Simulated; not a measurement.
# AlHg, r2SCAN with spin-orbit coupling: a self-consistent calculation at fixed positions

Program: an electronic-structure code (development build), plane waves with its own PAW datasets. The cell is a known structure type with other elements put in, then strained and with its atoms displaced. It was generated, and needn't be a real material.

## Input

Lengths are in Å, energies in eV and positions fractional. Keys for the starting density, mixing and convergence are left out.

```yaml
crystal:
  lattice:
    - [0.094186, 2.789517, 2.733611]
    - [2.792877, 0.094409, 2.733387]
    - [2.804345, 2.800761, 0.082942]
  atoms:
    - { symbol: Al, position: [0.999755, 0.993504, 0.97325] }
    - { symbol: Hg, position: [0.49421, 0.497148, 0.473031] }
kpoints:
  mp_grid: { grid: [6, 6, 6], shift: [0.5, 0.5, 0.0] }
magnetization:
  noncollinear: true
  spin_orbit: true
scf:
  occupations: { method: fermi_dirac }
hamiltonian:
  pseudopotentials: { kind: paw_fr }
  xc: r2scan
basis:
  ecutwfc: 500
```

## Result

- Free energy: -14342.7947 eV per cell, -7171.3973 eV per atom (its zero depends on the PAW datasets)
- Energy extrapolated to zero smearing: -14342.7794 eV per cell
- Valence electrons: 23
- k-points at the start of the run: 108
- Spin: spinor wavefunctions, with every site's spin moment under 0.01 μB

Electrons near each atom are the smooth valence density's integral over a sphere (radii in Å: Al 1.40, Hg 1.40). The spheres may overlap, only waves up to 11 Å⁻¹ are summed, and the values aren't ionic charges.

| Atom | Electrons |
|---|---|
| Al 1 | 2.00 |
| Hg 2 | 18.80 |

Long-wave Fourier components of the smooth valence density, as its integral over the cell times exp(-iG·r), in electrons:

| h k l | d, Å | Re | Im |
|---|---|---|---|
| 1 1 1 | 3.257 | -12.4 | -2.82 |
| 0 0 1 | 3.127 | -12.2 | -2.09 |
| 1 0 0 | 3.112 | -12.3 | -0.47 |
| 0 1 0 | 3.111 | -12.3 | -0.21 |
| 0 1 1 | 2.749 | 11.6 | 2.20 |
| 1 0 1 | 2.745 | 11.5 | 2.39 |
| 1 1 0 | 2.690 | 11.4 | 0.62 |
| 1 1 2 | 1.980 | 6.86 | 2.85 |
| 1 2 1 | 1.952 | 7.04 | 1.73 |
| 2 1 1 | 1.951 | 7.00 | 1.87 |
| 1 -1 0 | 1.907 | 6.98 | 0.14 |
| 1 0 -1 | 1.895 | 6.83 | -0.91 |
| 0 1 -1 | 1.894 | 6.81 | -1.04 |
| 1 2 2 | 1.690 | -5.31 | -2.32 |

This state isn't known to be the ground state.
